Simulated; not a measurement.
# NbLi2Pt, r2SCAN: a self-consistent calculation at fixed positions

Program: an electronic-structure code (development build), plane waves with its own PAW datasets. The cell is a known structure type with other elements put in, then strained and with its atoms displaced. It was generated, and needn't be a real material.

## Input

Lengths are in Å, energies in eV and positions fractional. Keys for the starting density, mixing and convergence are left out.

```yaml
crystal:
  lattice:
    - [0.002278, 3.063434, 3.077313]
    - [2.994339, 0.081355, 2.998236]
    - [3.12112, 3.111137, -0.045426]
  atoms:
    - { symbol: Nb, position: [0.971564, 0.002627, 0.05252] }
    - { symbol: Li, position: [0.517798, 0.433347, 0.528936] }
    - { symbol: Li, position: [0.296953, 0.234909, 0.205899] }
    - { symbol: Pt, position: [0.714666, 0.725221, 0.72133] }
kpoints:
  mp_grid: { grid: [5, 5, 5], shift: [0.5, 0.0, 0.5] }
magnetization:
  spin_polarized: false
scf:
  occupations: { method: fermi_dirac }
  lower_state_search: "off"
hamiltonian:
  pseudopotentials: { kind: paw }
  xc: r2scan
basis:
  ecutwfc: 500
```

## Result

- Free energy: -17510.8600 eV per cell, -4377.7150 eV per atom (its zero depends on the PAW datasets)
- Energy extrapolated to zero smearing: -17510.8269 eV per cell
- Valence electrons: 37
- k-points at the start of the run: 63
- Spin: not polarised

Electrons near each atom are the smooth valence density's integral over a sphere (radii in Å: Nb 1.40, Li 1.40, Pt 1.40). The spheres may overlap, only waves up to 11 Å⁻¹ are summed, and the values aren't ionic charges.

| Atom | Electrons |
|---|---|
| Nb 1 | 11.50 |
| Li 2 | 3.33 |
| Li 3 | 3.21 |
| Pt 4 | 17.30 |

Long-wave Fourier components of the smooth valence density, as its integral over the cell times exp(-iG·r), in electrons:

| h k l | d, Å | Re | Im |
|---|---|---|---|
| 0 0 1 | 3.611 | 3.81 | 8.17 |
| 1 1 1 | 3.541 | 12.2 | -10.1 |
| 1 0 0 | 3.536 | 2.34 | 11.8 |
| 0 1 0 | 3.416 | 4.09 | 9.00 |
| 1 1 0 | 3.058 | -3.47 | -2.00 |
| 0 1 1 | 3.053 | -3.83 | -6.23 |
| 1 0 1 | 3.044 | -3.38 | -5.87 |
| 1 0 -1 | 2.206 | 14.1 | 1.69 |
| 1 1 2 | 2.203 | 12.4 | 3.27 |
| 2 1 1 | 2.171 | 12.5 | 4.79 |
| 0 1 -1 | 2.144 | 13.8 | 1.71 |
| 1 2 1 | 2.118 | 12.1 | 4.80 |
| 1 -1 0 | 2.111 | 13.6 | -0.11 |
| 0 1 2 | 1.882 | 3.09 | -5.85 |

This state isn't known to be the ground state.
